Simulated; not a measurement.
# Cu2Ag2Se2, r2SCAN: a self-consistent calculation at fixed positions

Program: an electronic-structure code (development build), plane waves with its own PAW datasets. The cell is strained, with displaced atoms. It was generated, and needn't be a real material.

## Input

Lengths are in Å, energies in eV and positions fractional. Keys for the starting density, mixing and convergence are left out.

```yaml
crystal:
  lattice:
    - [4.064523, 0.051568, -0.01988]
    - [0.051128, 3.956553, -0.030392]
    - [-0.030558, -0.047119, 6.229265]
  atoms:
    - { symbol: Cu, position: [0.269697, 0.761574, 0.082009] }
    - { symbol: Cu, position: [0.733481, 0.258187, 0.883579] }
    - { symbol: Ag, position: [0.246335, 0.279352, 0.443114] }
    - { symbol: Ag, position: [0.756873, 0.77104, 0.539922] }
    - { symbol: Se, position: [0.235746, 0.243183, 0.862885] }
    - { symbol: Se, position: [0.732478, 0.759107, 0.122693] }
kpoints:
  mp_grid: { grid: [5, 5, 3], shift: [0.5, 0.0, 0.0] }
magnetization:
  spin_polarized: false
scf:
  occupations: { method: fermi_dirac }
  lower_state_search: "off"
hamiltonian:
  pseudopotentials: { kind: paw }
  xc: r2scan
basis:
  ecutwfc: 500
```

## Result

- Free energy: -39422.5724 eV per cell, -6570.4287 eV per atom (its zero depends on the PAW datasets)
- Energy extrapolated to zero smearing: -39422.5446 eV per cell
- Valence electrons: 108
- k-points at the start of the run: 38
- Spin: not polarised

Electrons near each atom are the smooth valence density's integral over a sphere (radii in Å: Cu 1.40, Ag 1.40, Se 1.40). The spheres may overlap, only waves up to 11 Å⁻¹ are summed, and the values aren't ionic charges.

| Atom | Electrons |
|---|---|
| Cu 1 | 19.63 |
| Cu 2 | 19.47 |
| Ag 3 | 17.96 |
| Ag 4 | 17.99 |
| Se 5 | 15.88 |
| Se 6 | 15.99 |

Long-wave Fourier components of the smooth valence density, as the integral over the cell of the density times exp(-iG·r), in electrons:

| h k l | d, Å | Re | Im |
|---|---|---|---|
| 0 0 1 | 6.229 | 15.7 | 2.25 |
| 1 0 0 | 4.063 | -2.96 | 0.01 |
| 0 1 0 | 3.955 | 0.84 | 0.09 |
| 1 0 -1 | 3.418 | 4.85 | -3.19 |
| 1 0 1 | 3.389 | -12.8 | 0.05 |
| 0 1 -1 | 3.362 | -24.9 | 1.97 |
| 0 1 1 | 3.316 | 28.3 | 2.28 |
| 0 0 2 | 3.114 | 29.0 | 4.15 |
| 1 1 0 | 2.871 | -16.9 | 0.07 |
| 1 -1 0 | 2.799 | 16.2 | 4.32 |
| 1 1 -1 | 2.625 | 30.6 | -9.78 |
| 1 1 1 | 2.590 | 28.3 | -3.54 |
| 1 -1 1 | 2.557 | -26.1 | -5.18 |
| 1 -1 -1 | 2.549 | -32.3 | 0.06 |

This state isn't known to be the ground state.
